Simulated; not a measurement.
# Cr2Mn2F10, PBE: a self-consistent calculation at fixed positions

Program: an electronic-structure code (development build), plane waves with its own PAW datasets. The cell is disordered. It was generated, and needn't be a real material.

## Input

Lengths are in Å, energies in eV and positions fractional. Keys for the starting density, mixing and convergence are left out.

```yaml
crystal:
  lattice:
    - [7.550338, 0.450172, 0.382747]
    - [0.354664, 5.413469, -0.753074]
    - [-0.223283, 0.273725, 4.931252]
  atoms:
    - { symbol: Cr, position: [0.828783, 0.686563, 0.426563] }
    - { symbol: Cr, position: [0.555442, 0.145513, 0.685909] }
    - { symbol: Mn, position: [0.902424, 0.131434, 0.074541] }
    - { symbol: Mn, position: [0.105659, 0.5864, 0.916626] }
    - { symbol: F, position: [0.386603, 0.572788, 0.610557] }
    - { symbol: F, position: [0.445645, 0.535981, 0.00313] }
    - { symbol: F, position: [0.48913, 0.747808, 0.330352] }
    - { symbol: F, position: [0.170118, 0.708078, 0.430109] }
    - { symbol: F, position: [0.176827, 0.087191, 0.395037] }
    - { symbol: F, position: [0.269516, 0.924743, 0.714784] }
    - { symbol: F, position: [0.731538, 0.692928, 0.928007] }
    - { symbol: F, position: [0.582206, 0.024014, 0.173682] }
    - { symbol: F, position: [0.875435, 0.248996, 0.587264] }
    - { symbol: F, position: [0.325986, 0.093339, 0.066854] }
kpoints:
  mp_grid: { grid: [3, 4, 4], shift: [0.0, 0.5, 0.0] }
magnetization:
  spin_polarized: false
scf:
  occupations: { method: fermi_dirac }
  lower_state_search: "off"
hamiltonian:
  pseudopotentials: { kind: paw }
  xc: pbe
basis:
  ecutwfc: 420
```

## Result

- Free energy: -22601.8906 eV per cell, -1614.4208 eV per atom (its zero depends on the PAW datasets)
- Energy extrapolated to zero smearing: -22601.2196 eV per cell
- Valence electrons: 128
- k-points at the start of the run: 24
- Spin: not polarised

Electrons near each atom are the smooth valence density's integral over a sphere (radii in Å: Cr 1.40, Mn 1.40, F 0.96). The spheres may overlap, only waves up to 11 Å⁻¹ are summed, and the values aren't ionic charges.

| Atom | Electrons |
|---|---|
| Cr 1 | 12.42 |
| Cr 2 | 12.30 |
| Mn 3 | 13.57 |
| Mn 4 | 13.49 |
| F 5 | 6.49 |
| F 6 | 6.48 |
| F 7 | 6.47 |
| F 8 | 6.51 |
| F 9 | 6.48 |
| F 10 | 6.49 |
| F 11 | 6.54 |
| F 12 | 6.53 |
| F 13 | 6.56 |
| F 14 | 6.47 |

Long-wave Fourier components of the smooth valence density, as its integral over the cell times exp(-iG·r), in electrons:

| h k l | d, Å | Re | Im |
|---|---|---|---|
| 1 0 0 | 7.521 | -1.48 | -2.01 |
| 0 1 0 | 5.419 | 7.28 | 10.4 |
| 0 0 1 | 4.925 | 2.69 | 1.73 |
| 1 1 0 | 4.664 | 0.41 | 2.52 |
| 1 -1 0 | 4.170 | -12.8 | 3.29 |
| 1 0 1 | 4.156 | 8.26 | -4.87 |
| 1 0 -1 | 4.085 | -2.68 | 4.57 |
| 0 1 -1 | 3.813 | -5.61 | 1.59 |
| 2 0 0 | 3.760 | 1.58 | 8.25 |
| 1 1 -1 | 3.499 | 10.6 | 2.57 |
| 0 1 1 | 3.497 | 4.20 | -16.8 |
| 1 -1 1 | 3.311 | 8.68 | -2.12 |
| 1 1 1 | 3.285 | -12.3 | 10.9 |
| 2 1 0 | 3.275 | 3.51 | -14.1 |

This state isn't known to be the ground state.
